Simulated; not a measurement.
# Ba2Fe4S6, a composed functional: a self-consistent calculation at fixed positions

Program: an electronic-structure code (development build), plane waves with its own PAW datasets. The cell is strained, with displaced atoms. It was generated, and needn't be a real material.

## Input

Lengths are in Å, energies in eV and positions fractional. Keys for the starting density, mixing and convergence are left out.

```yaml
crystal:
  lattice:
    - [4.412502, 5.639265, 0.001637]
    - [4.424231, -5.648447, 0.000374]
    - [-0.00121, -0.000595, -5.325056]
  atoms:
    - { symbol: Ba, position: [0.682011, 0.315569, 0.775431] }
    - { symbol: Ba, position: [0.316134, 0.701615, 0.250604] }
    - { symbol: Fe, position: [0.839745, 0.833357, 0.993951] }
    - { symbol: Fe, position: [0.169468, 0.158657, 0.508909] }
    - { symbol: Fe, position: [0.155469, 0.15153, 0.00771] }
    - { symbol: Fe, position: [0.852063, 0.860597, 0.520375] }
    - { symbol: S, position: [0.597426, 0.814992, 0.740235] }
    - { symbol: S, position: [0.41859, 0.167855, 0.257105] }
    - { symbol: S, position: [0.833999, 0.589383, 0.255714] }
    - { symbol: S, position: [0.181043, 0.429429, 0.747001] }
    - { symbol: S, position: [0.114365, 0.872059, 0.737846] }
    - { symbol: S, position: [0.883109, 0.120055, 0.262059] }
kpoints:
  mp_grid: { grid: [3, 3, 4], shift: [0.0, 0.0, 0.0] }
magnetization:
  spin_polarized: false
scf:
  occupations: { method: tetrahedron }
  lower_state_search: "off"
hamiltonian:
  pseudopotentials: { kind: paw }
  xc: { exchange: slater, correlation: lda }
basis:
  ecutwfc: 420
```

## Result

- Free energy: -34466.3125 eV per cell, -2872.1927 eV per atom (its zero depends on the PAW datasets)
- Valence electrons: 120
- k-points at the start of the run: 19
- Spin: not polarised

Electrons near each atom are the smooth valence density's integral over a sphere (radii in Å: Ba 1.40, Fe 1.40, S 1.32). The spheres may overlap, only waves up to 11 Å⁻¹ are summed, and the values aren't ionic charges.

| Atom | Electrons |
|---|---|
| Ba 1 | 7.29 |
| Ba 2 | 7.31 |
| Fe 3 | 15.96 |
| Fe 4 | 15.90 |
| Fe 5 | 15.75 |
| Fe 6 | 16.17 |
| S 7 | 5.46 |
| S 8 | 5.35 |
| S 9 | 5.29 |
| S 10 | 5.25 |
| S 11 | 5.43 |
| S 12 | 5.35 |

Long-wave Fourier components of the smooth valence density, as its integral over the cell times exp(-iG·r), in electrons:

| h k l | d, Å | Re | Im |
|---|---|---|---|
| 0 1 0 | 6.965 | 31.0 | 0.95 |
| 1 0 0 | 6.951 | 29.7 | -0.63 |
| 1 -1 0 | 5.644 | 49.3 | -1.85 |
| 0 0 1 | 5.325 | -0.29 | 2.36 |
| 1 1 0 | 4.418 | -15.0 | 0.97 |
| 0 1 -1 | 4.231 | -1.78 | 0.67 |
| 0 1 1 | 4.230 | -2.37 | 0.86 |
| 1 0 -1 | 4.228 | 3.19 | 0.79 |
| 1 0 1 | 4.226 | -3.87 | 3.18 |
| 1 -1 -1 | 3.874 | 0.14 | -4.54 |
| 1 -1 1 | 3.873 | -1.08 | 2.04 |
| 0 2 0 | 3.483 | -24.2 | -0.21 |
| 2 0 0 | 3.475 | -25.8 | 1.10 |
| 1 -2 0 | 3.464 | 35.1 | -0.34 |

This state isn't known to be the ground state.
